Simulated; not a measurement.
# S2CuSc, HSE06: a self-consistent calculation at fixed positions

Program: an electronic-structure code (development build), plane waves with its own PAW datasets. The cell is strained, with displaced atoms. It was generated, and needn't be a real material.

## Input

Lengths are in Å, energies in eV and positions fractional. Keys for the starting density, mixing and convergence are left out.

```yaml
crystal:
  lattice:
    - [1.847871, 3.173599, 0.000869]
    - [-1.849951, 3.1748, -0.001586]
    - [0.004009, -0.000676, 6.037927]
  atoms:
    - { symbol: S, position: [0.282569, 0.361615, 0.776416] }
    - { symbol: S, position: [0.742822, 0.63349, 0.246878] }
    - { symbol: Cu, position: [0.329477, 0.330728, 0.383316] }
    - { symbol: Sc, position: [0.02152, 0.031146, 0.973602] }
kpoints:
  mp_grid: { grid: [2, 2, 1], shift: [0, 0, 0] }
magnetization:
  spin_polarized: false
scf:
  occupations: { method: gaussian, width: 0.075 }
hamiltonian:
  pseudopotentials: { kind: paw }
  xc: hse06
basis:
  ecutwfc: 420
```

## Result

The hybrid ran on the mesh above. Its free energy and density were then corrected to a 6×6×3 mesh, by adding the change that a PBE run showed between the two meshes.

- Free energy: -10570.4163 eV per cell, -2642.6041 eV per atom (its zero depends on the PAW datasets)
- Valence electrons: 42
- k-points at the start of the run: 4
- Spin: not polarised

Electrons near each atom are the smooth valence density's integral over a sphere (radii in Å: S 1.32, Cu 1.40, Sc 1.40). The spheres may overlap, only waves up to 11 Å⁻¹ are summed, and the values aren't ionic charges.

| Atom | Electrons |
|---|---|
| S 1 | 5.61 |
| S 2 | 5.70 |
| Cu 3 | 18.91 |
| Sc 4 | 9.74 |

Long-wave Fourier components of the smooth valence density, as the integral over the cell of the density times exp(-iG·r), in electrons:

| h k l | d, Å | Re | Im |
|---|---|---|---|
| 0 0 1 | 6.038 | -3.10 | -10.3 |
| 0 1 0 | 3.196 | -4.78 | -14.5 |
| 1 0 0 | 3.194 | -1.36 | -14.0 |
| 1 1 0 | 3.174 | -5.78 | 10.7 |
| 0 0 2 | 3.019 | 2.26 | 17.4 |
| 0 1 -1 | 2.826 | 15.1 | 2.09 |
| 1 0 1 | 2.825 | 7.25 | 13.3 |
| 0 1 1 | 2.823 | 5.95 | 13.4 |
| 1 0 -1 | 2.822 | 14.3 | 2.99 |
| 1 1 -1 | 2.810 | 5.91 | -16.7 |
| 1 1 1 | 2.809 | 15.7 | -4.26 |
| 0 1 -2 | 2.196 | -6.22 | 2.75 |
| 1 0 2 | 2.195 | 15.5 | -6.14 |
| 0 1 2 | 2.193 | 16.5 | -6.62 |

This state isn't known to be the ground state.
